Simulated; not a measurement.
# Sn8Hf8, a composed functional: a self-consistent calculation at fixed positions

Program: an electronic-structure code (development build), plane waves with its own PAW datasets. The cell is a slab in vacuum. It was generated, and needn't be a real material.

## Input

Lengths are in Å, energies in eV and positions fractional. Keys for the starting density, mixing and convergence are left out.

```yaml
crystal:
  lattice:
    - [5.748947, 0.0, 0.0]
    - [0.011873, -8.116531, 0.0]
    - [0.0, 0.0, 24.75399384]
  atoms:
    - { symbol: Sn, position: [0.853256, 0.950667, 0.36316908] }
    - { symbol: Sn, position: [0.873362, 0.439533, 0.53577274] }
    - { symbol: Sn, position: [0.384609, 0.533851, 0.45705774] }
    - { symbol: Sn, position: [0.378416, 0.012725, 0.62175562] }
    - { symbol: Sn, position: [0.183173, 0.155032, 0.50036262] }
    - { symbol: Sn, position: [0.113869, 0.595848, 0.65662107] }
    - { symbol: Sn, position: [0.645571, 0.394727, 0.34337893] }
    - { symbol: Sn, position: [0.650289, 0.868169, 0.50539384] }
    - { symbol: Hf, position: [0.191096, 0.30082, 0.37931463] }
    - { symbol: Hf, position: [0.178465, 0.788036, 0.53907599] }
    - { symbol: Hf, position: [0.671135, 0.204674, 0.45388589] }
    - { symbol: Hf, position: [0.673859, 0.687609, 0.62198758] }
    - { symbol: Hf, position: [0.84925, 0.634128, 0.41347171] }
    - { symbol: Hf, position: [0.865083, 0.144724, 0.58391578] }
    - { symbol: Hf, position: [0.370616, 0.885943, 0.40859905] }
    - { symbol: Hf, position: [0.299691, 0.367213, 0.56535225] }
kpoints:
  mp_grid: { grid: [3, 3, 1], shift: [0.5, 0.5, 0.0] }
magnetization:
  spin_polarized: false
scf:
  occupations: { method: fermi_dirac }
  lower_state_search: "off"
hamiltonian:
  pseudopotentials: { kind: paw }
  xc: { exchange: b88, correlation: pbe }
efield:
  axis: 3
  dipole_correction: true
  amplitude: -0.048
basis:
  ecutwfc: 420
```

## Result

- Free energy: -174401.4679 eV per cell, -10900.0917 eV per atom (its zero depends on the PAW datasets)
- Energy extrapolated to zero smearing: -174401.1876 eV per cell
- Valence electrons: 320
- k-points at the start of the run: 5
- Spin: not polarised

Electrons near each atom are the smooth valence density's integral over a sphere (radii in Å: Sn 1.40, Hf 1.40). The spheres may overlap, only waves up to 11 Å⁻¹ are summed, and the values aren't ionic charges.

| Atom | Electrons |
|---|---|
| Sn 1 | 12.25 |
| Sn 2 | 12.52 |
| Sn 3 | 12.38 |
| Sn 4 | 12.24 |
| Sn 5 | 12.62 |
| Sn 6 | 12.23 |
| Sn 7 | 12.28 |
| Sn 8 | 12.37 |
| Hf 9 | 23.73 |
| Hf 10 | 23.78 |
| Hf 11 | 23.82 |
| Hf 12 | 23.70 |
| Hf 13 | 23.80 |
| Hf 14 | 23.90 |
| Hf 15 | 23.75 |
| Hf 16 | 24.12 |

Long-wave Fourier components of the smooth valence density, as its integral over the cell times exp(-iG·r), in electrons:

| h k l | d, Å | Re | Im |
|---|---|---|---|
| 0 0 1 | 24.754 | -266 | -6.01 |
| 0 0 2 | 12.377 | 136 | 6.78 |
| 0 0 3 | 8.251 | -4.60 | -0.81 |
| 0 1 0 | 8.117 | -7.85 | -4.35 |
| 0 1 1 | 7.713 | -13.5 | 3.77 |
| 0 1 -1 | 7.713 | 18.9 | 7.98 |
| 0 1 2 | 6.787 | 21.8 | -7.29 |
| 0 1 -2 | 6.787 | -7.43 | -11.0 |
| 0 0 4 | 6.189 | -69.3 | -8.97 |
| 0 1 3 | 5.786 | -5.60 | 11.7 |
| 0 1 -3 | 5.786 | -16.7 | 10.7 |
| 1 0 0 | 5.749 | 0.16 | -1.97 |
| 1 0 1 | 5.600 | 6.18 | 9.28 |
| 1 0 -1 | 5.600 | -4.96 | -0.95 |

This state isn't known to be the ground state.
